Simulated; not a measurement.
# CuLiNa2O2, B3LYP5: a self-consistent calculation at fixed positions

Program: an electronic-structure code (development build), plane waves with its own PAW datasets. The cell is a known structure type with other elements put in, then strained and with its atoms displaced. It was generated, and needn't be a real material.

## Input

Lengths are in Å, energies in eV and positions fractional. Keys for the starting density, mixing and convergence are left out.

```yaml
crystal:
  lattice:
    - [-0.055558, 4.01308, -0.013151]
    - [4.029443, -0.055558, 0.02291]
    - [1.958111, 1.995312, -4.963253]
  atoms:
    - { symbol: Cu, position: [0.016247, 0.031122, 0.978874], spin: 1.0 }
    - { symbol: Li, position: [0.574297, 0.574164, 0.832443] }
    - { symbol: Na, position: [0.246932, 0.749904, 0.48202] }
    - { symbol: Na, position: [0.777597, 0.30218, 0.458071] }
    - { symbol: O, position: [0.840126, 0.795817, 0.313698] }
    - { symbol: O, position: [0.205552, 0.197801, 0.66615] }
kpoints:
  mp_grid: { grid: [3, 3, 2], shift: [0, 0, 0] }
magnetization:
  spin_polarized: true
scf:
  occupations: { method: fermi_dirac }
hamiltonian:
  pseudopotentials: { kind: paw }
  xc: b3lyp5
basis:
  ecutwfc: 420
```

## Result

The hybrid ran on the mesh above. Its free energy and density were then corrected to a 5×5×4 mesh, by adding the change that a BLYP run showed between the two meshes.

- Free energy: -10948.7038 eV per cell, -1824.7840 eV per atom (its zero depends on the PAW datasets)
- Valence electrons: 52
- k-points at the start of the run: 10
- Spin: collinear, with every site's spin moment under 0.01 μB

Electrons near each atom are the smooth valence density's integral over a sphere (radii in Å: Cu 1.40, Li 1.40, Na 1.40, O 0.95). The spheres may overlap, only waves up to 11 Å⁻¹ are summed, and the values aren't ionic charges.

| Atom | Electrons |
|---|---|
| Cu 1 | 20.51 |
| Li 2 | 2.34 |
| Na 3 | 8.80 |
| Na 4 | 9.05 |
| O 5 | 5.84 |
| O 6 | 5.93 |

Long-wave Fourier components of the smooth valence density, as its integral over the cell times exp(-iG·r), in electrons:

| h k l | d, Å | Re | Im |
|---|---|---|---|
| 0 0 1 | 4.968 | -2.43 | 0.92 |
| 0 1 0 | 3.748 | 14.6 | -1.72 |
| 1 0 1 | 3.728 | 20.4 | -1.21 |
| 0 1 1 | 3.718 | 22.8 | -1.50 |
| 1 0 0 | 3.712 | 19.5 | -1.39 |
| 1 -1 0 | 2.883 | 11.6 | -1.24 |
| 1 1 1 | 2.804 | 10.9 | -1.91 |
| 0 1 -1 | 2.573 | 7.33 | -3.39 |
| 1 0 2 | 2.562 | 4.76 | 0.47 |
| 1 0 -1 | 2.546 | 2.96 | 0.79 |
| 0 1 2 | 2.544 | 5.73 | -1.92 |
| 1 -1 1 | 2.507 | 21.0 | 8.16 |
| 0 0 2 | 2.484 | 18.6 | 8.84 |
| 1 -1 -1 | 2.480 | 23.5 | -2.58 |

This state isn't known to be the ground state.
